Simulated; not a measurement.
# NC3OSnH9, r2SCAN: a self-consistent calculation at fixed positions

Program: an electronic-structure code (development build), plane waves with its own PAW datasets. The system is an isolated atom, molecule or cluster in a periodic box.

## Input

Lengths are in Å, energies in eV and positions fractional. Keys for the starting density, mixing and convergence are left out.

```yaml
crystal:
  lattice:
    - [12.831742, 0.0, 0.0]
    - [0.0, 13.419762, 0.0]
    - [0.0, 0.0, 11.502782]
  atoms:
    - { symbol: "N", position: [0.592563839, 0.424582098, 0.603223998] }
    - { symbol: C, position: [0.581499553, 0.331189406, 0.589968001] }
    - { symbol: C, position: [0.635329031, 0.485771612, 0.509174881] }
    - { symbol: C, position: [0.55285153, 0.495156429, 0.415708342] }
    - { symbol: O, position: [0.509402799, 0.58990087, 0.413810191] }
    - { symbol: Sn, position: [0.392076586, 0.600074391, 0.535528842] }
    - { symbol: H, position: [0.601104025, 0.299783636, 0.506799155] }
    - { symbol: H, position: [0.551340932, 0.285012426, 0.660456406] }
    - { symbol: H, position: [0.655949719, 0.558262018, 0.54143918] }
    - { symbol: H, position: [0.701926762, 0.451359162, 0.475123652] }
    - { symbol: H, position: [0.494646756, 0.439147338, 0.42410619] }
    - { symbol: H, position: [0.591060456, 0.486501264, 0.332510786] }
    - { symbol: H, position: [0.336802471, 0.714987574, 0.538036937] }
    - { symbol: H, position: [0.298073238, 0.514124379, 0.500834439] }
    - { symbol: H, position: [0.440522552, 0.572481199, 0.667489214] }
kpoints:
  mp_grid: { grid: [1, 1, 1], shift: [0.0, 0.0, 0.0] }
magnetization:
  spin_polarized: false
scf:
  occupations: { method: fermi_dirac, width: 0.0602 }
  lower_state_search: "off"
hamiltonian:
  pseudopotentials: { kind: paw }
  xc: r2scan
total_charge: -1
basis:
  ecutwfc: 500
```

## Result

- Free energy: -7888.7372 eV per cell, -525.9158 eV per atom (its zero depends on the PAW datasets)
- Energy extrapolated to zero smearing: -7888.6773 eV per cell
- Valence electrons: 47
- k-points at the start of the run: 1
- Spin: not polarised

Electrons near each atom are the smooth valence density's integral over a sphere (radii in Å: N 1.02, C 1.06, O 0.95, Sn 1.40, H 0.66). The spheres may overlap, only waves up to 11 Å⁻¹ are summed, and the values aren't ionic charges.

| Atom | Electrons |
|---|---|
| N 1 | 5.43 |
| C 2 | 4.82 |
| C 3 | 4.83 |
| C 4 | 4.95 |
| O 5 | 5.87 |
| Sn 6 | 12.58 |
| H 7 | 0.90 |
| H 8 | 0.87 |
| H 9 | 0.91 |
| H 10 | 0.95 |
| H 11 | 0.93 |
| H 12 | 0.91 |
| H 13 | 0.67 |
| H 14 | 0.66 |
| H 15 | 0.67 |

Long-wave Fourier components of the smooth valence density, as its integral over the cell times exp(-iG·r), in electrons:

| h k l | d, Å | Re | Im |
|---|---|---|---|
| 0 1 0 | 13.420 | -36.3 | 4.23 |
| 1 0 0 | 12.832 | -36.1 | 1.62 |
| 0 0 1 | 11.503 | -39.5 | 4.05 |
| 1 1 0 | 9.274 | 38.2 | -5.06 |
| 1 -1 0 | 9.274 | 18.9 | 1.19 |
| 0 1 1 | 8.733 | 34.2 | -6.28 |
| 0 1 -1 | 8.733 | 28.3 | -3.08 |
| 1 0 1 | 8.565 | 31.0 | -3.00 |
| 1 0 -1 | 8.565 | 30.2 | 1.79 |
| 1 1 1 | 7.220 | -36.2 | 8.22 |
| 1 1 -1 | 7.220 | -28.9 | 0.86 |
| 1 -1 1 | 7.220 | -13.5 | -4.93 |
| 1 -1 -1 | 7.220 | -18.0 | 0.25 |
| 0 2 0 | 6.710 | 16.3 | -8.79 |

This state isn't known to be the ground state.
